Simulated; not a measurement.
# TiF6Rb2, r2SCAN: a self-consistent calculation at fixed positions

Program: an electronic-structure code (development build), plane waves with its own PAW datasets. The cell is a known structure type with other elements put in, then strained and with its atoms displaced. It was generated, and needn't be a real material.

## Input

Lengths are in Å, energies in eV and positions fractional. Keys for the starting density, mixing and convergence are left out.

```yaml
crystal:
  lattice:
    - [3.25663, 5.47006, -0.055525]
    - [-3.249697, 5.466057, 0.036922]
    - [-0.07263, -0.008438, 4.933635]
  atoms:
    - { symbol: Ti, position: [0.992082, 0.997675, 0.993795] }
    - { symbol: F, position: [0.133797, 0.728135, 0.205292] }
    - { symbol: F, position: [0.131265, 0.139346, 0.187807] }
    - { symbol: F, position: [0.719286, 0.139116, 0.203309] }
    - { symbol: F, position: [0.867937, 0.270814, 0.797599] }
    - { symbol: F, position: [0.27839, 0.853639, 0.798665] }
    - { symbol: F, position: [0.858106, 0.868868, 0.786583] }
    - { symbol: Rb, position: [0.341835, 0.322062, 0.673052] }
    - { symbol: Rb, position: [0.659141, 0.676729, 0.299049] }
kpoints:
  mp_grid: { grid: [3, 3, 4], shift: [0.0, 0.5, 0.0] }
magnetization:
  spin_polarized: false
scf:
  occupations: { method: gaussian, width: 0.2497 }
  lower_state_search: "off"
hamiltonian:
  pseudopotentials: { kind: paw }
  xc: r2scan
basis:
  ecutwfc: 500
```

## Result

- Free energy: -13932.4053 eV per cell, -1548.0450 eV per atom (its zero depends on the PAW datasets)
- Energy extrapolated to zero smearing: -13932.4053 eV per cell
- Valence electrons: 72
- k-points at the start of the run: 19
- Spin: not polarised

Electrons near each atom are the smooth valence density's integral over a sphere (radii in Å: Ti 1.40, F 0.96, Rb 1.40). The spheres may overlap, only waves up to 11 Å⁻¹ are summed, and the values aren't ionic charges.

| Atom | Electrons |
|---|---|
| Ti 1 | 13.19 |
| F 2 | 6.77 |
| F 3 | 6.78 |
| F 4 | 6.75 |
| F 5 | 6.78 |
| F 6 | 6.75 |
| F 7 | 6.79 |
| Rb 8 | 7.43 |
| Rb 9 | 7.43 |

Long-wave Fourier components of the smooth valence density, as its integral over the cell times exp(-iG·r), in electrons:

| h k l | d, Å | Re | Im |
|---|---|---|---|
| 1 0 0 | 5.593 | 17.5 | 0.69 |
| 0 1 0 | 5.587 | 19.1 | 0.07 |
| 1 1 0 | 5.468 | 18.2 | 0.81 |
| 0 0 1 | 4.932 | 15.9 | 0.17 |
| 1 0 -1 | 3.749 | 12.2 | 0.00 |
| 0 1 1 | 3.741 | 16.6 | 0.87 |
| 1 1 -1 | 3.669 | 16.0 | -1.78 |
| 1 1 1 | 3.656 | 12.2 | -0.61 |
| 0 1 -1 | 3.656 | 11.5 | -0.62 |
| 1 0 1 | 3.651 | 16.3 | 0.93 |
| 1 -1 0 | 3.252 | 8.37 | 1.12 |
| 2 1 0 | 3.182 | 8.22 | -0.04 |
| 1 2 0 | 3.178 | 8.51 | 1.38 |
| 2 0 0 | 2.797 | -9.03 | 0.44 |

This state isn't known to be the ground state.
